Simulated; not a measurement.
# B2Y, PBE: a self-consistent calculation at fixed positions

Program: an electronic-structure code (development build), plane waves with its own PAW datasets. The cell is a known structure type with other elements put in, then strained and with its atoms displaced. It was generated, and needn't be a real material.

## Input

Lengths are in Å, energies in eV and positions fractional. Keys for the starting density, mixing and convergence are left out.

```yaml
crystal:
  lattice:
    - [1.827996, 3.165955, -0.009971]
    - [-1.822308, 3.162671, 0.001211]
    - [-0.010919, -0.004939, 3.562709]
  atoms:
    - { symbol: B, position: [0.346598, 0.341664, 0.502139] }
    - { symbol: B, position: [0.657565, 0.667075, 0.501738] }
    - { symbol: "Y", position: [0.00372, 0.990974, 0.999256] }
kpoints:
  mp_grid: { grid: [6, 6, 5], shift: [0.0, 0.5, 0.5] }
magnetization:
  spin_polarized: false
scf:
  occupations: { method: fermi_dirac }
  lower_state_search: "off"
hamiltonian:
  pseudopotentials: { kind: paw }
  xc: pbe
basis:
  ecutwfc: 420
```

## Result

- Free energy: -4161.3375 eV per cell, -1387.1125 eV per atom (its zero depends on the PAW datasets)
- Energy extrapolated to zero smearing: -4161.3227 eV per cell
- Valence electrons: 17
- k-points at the start of the run: 90
- Spin: not polarised

Electrons near each atom are the smooth valence density's integral over a sphere (radii in Å: B 1.15, Y 1.40). The spheres may overlap, only waves up to 11 Å⁻¹ are summed, and the values aren't ionic charges.

| Atom | Electrons |
|---|---|
| B 1 | 2.62 |
| B 2 | 2.62 |
| Y 3 | 9.00 |

Long-wave Fourier components of the smooth valence density, as its integral over the cell times exp(-iG·r), in electrons:

| h k l | d, Å | Re | Im |
|---|---|---|---|
| 0 0 1 | 3.563 | 2.95 | 0.07 |
| 1 0 0 | 3.164 | 3.88 | -0.11 |
| 1 1 0 | 3.164 | 4.31 | 0.24 |
| 0 1 0 | 3.159 | 3.98 | 0.36 |
| 1 0 -1 | 2.374 | 4.76 | -0.11 |
| 1 1 -1 | 2.369 | 4.50 | 0.09 |
| 0 1 1 | 2.369 | 4.67 | 0.19 |
| 1 1 1 | 2.363 | 4.47 | 0.10 |
| 0 1 -1 | 2.359 | 4.64 | 0.18 |
| 1 0 1 | 2.358 | 4.70 | -0.09 |
| 2 1 0 | 1.828 | 2.80 | -0.01 |
| 1 -1 0 | 1.825 | 2.81 | -0.17 |
| 1 2 0 | 1.825 | 2.78 | 0.17 |
| 0 0 2 | 1.781 | 2.53 | 0.01 |

This state isn't known to be the ground state.
